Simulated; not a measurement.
# Re2F8O4Pd2, RPBE: a self-consistent calculation at fixed positions

Program: an electronic-structure code (development build), plane waves with its own PAW datasets. The cell is a known structure type with other elements put in, at an estimated volume. It was generated, and needn't be a real material.

## Input

Lengths are in Å, energies in eV and positions fractional. Keys for the starting density, mixing and convergence are left out.

```yaml
crystal:
  lattice:
    - [4.81818964, 0.0, 0.0]
    - [0.0, 4.81818964, 0.0]
    - [0.0, 0.0, 9.05130535]
  atoms:
    - { symbol: Re, position: [0.0, 0.5, 0.77478] }
    - { symbol: Re, position: [0.5, 0.0, 0.22522] }
    - { symbol: F, position: [0.2239, 0.2761, 0.2565] }
    - { symbol: F, position: [0.2761, 0.7761, 0.7435] }
    - { symbol: F, position: [0.7761, 0.7239, 0.2565] }
    - { symbol: F, position: [0.7239, 0.2239, 0.7435] }
    - { symbol: F, position: [0.1851, 0.3149, 0.5975] }
    - { symbol: F, position: [0.3149, 0.8149, 0.4025] }
    - { symbol: F, position: [0.8149, 0.6851, 0.5975] }
    - { symbol: F, position: [0.6851, 0.1851, 0.4025] }
    - { symbol: O, position: [0.1926, 0.3074, 0.896] }
    - { symbol: O, position: [0.3074, 0.8074, 0.104] }
    - { symbol: O, position: [0.8074, 0.6926, 0.896] }
    - { symbol: O, position: [0.6926, 0.1926, 0.104] }
    - { symbol: Pd, position: [0.0, 0.5, 0.4148] }
    - { symbol: Pd, position: [0.5, 0.0, 0.5852] }
kpoints:
  mp_grid: { grid: [4, 4, 2], shift: [0.0, 0.0, 0.5] }
magnetization:
  spin_polarized: false
scf:
  occupations: { method: fermi_dirac, width: 0.0392 }
  lower_state_search: "off"
hamiltonian:
  pseudopotentials: { kind: paw }
  xc: rpbe
basis:
  ecutwfc: 420
```

## Result

- Free energy: -44473.7267 eV per cell, -2779.6079 eV per atom (its zero depends on the PAW datasets)
- Energy extrapolated to zero smearing: -44473.6795 eV per cell
- Valence electrons: 146
- k-points at the start of the run: 6
- Spin: not polarised

Electrons near each atom are the smooth valence density's integral over a sphere (radii in Å: Re 1.40, F 0.96, O 0.95, Pd 1.40). The spheres may overlap, only waves up to 11 Å⁻¹ are summed, and the values aren't ionic charges.

| Atom | Electrons |
|---|---|
| Re 1 | 15.21 |
| Re 2 | 15.21 |
| F 3 | 6.77 |
| F 4 | 6.77 |
| F 5 | 6.77 |
| F 6 | 6.77 |
| F 7 | 6.78 |
| F 8 | 6.78 |
| F 9 | 6.78 |
| F 10 | 6.78 |
| O 11 | 5.70 |
| O 12 | 5.70 |
| O 13 | 5.70 |
| O 14 | 5.70 |
| Pd 15 | 17.38 |
| Pd 16 | 17.38 |

Long-wave Fourier components of the smooth valence density, as its integral over the cell times exp(-iG·r), in electrons:

| h k l | d, Å | Re | Im |
|---|---|---|---|
| 0 0 1 | 9.051 | -29.8 | 0.00 |
| 0 0 2 | 4.526 | -17.5 | 0.00 |
| 0 1 1 | 4.253 | 0.00 | -12.2 |
| 0 1 -1 | 4.253 | 0.00 | 12.2 |
| 1 0 1 | 4.253 | 0.00 | 12.2 |
| 1 0 -1 | 4.253 | 0.00 | -12.2 |
| 1 1 0 | 3.407 | -49.9 | 0.00 |
| 1 -1 0 | 3.407 | -49.9 | 0.00 |
| 0 1 2 | 3.299 | 0.00 | -25.4 |
| 0 1 -2 | 3.299 | 0.00 | 25.4 |
| 1 0 2 | 3.299 | 0.00 | 25.4 |
| 1 0 -2 | 3.299 | 0.00 | -25.4 |
| 1 1 1 | 3.189 | 19.3 | 1.08 |
| 1 1 -1 | 3.189 | 19.3 | -1.08 |

This state isn't known to be the ground state.
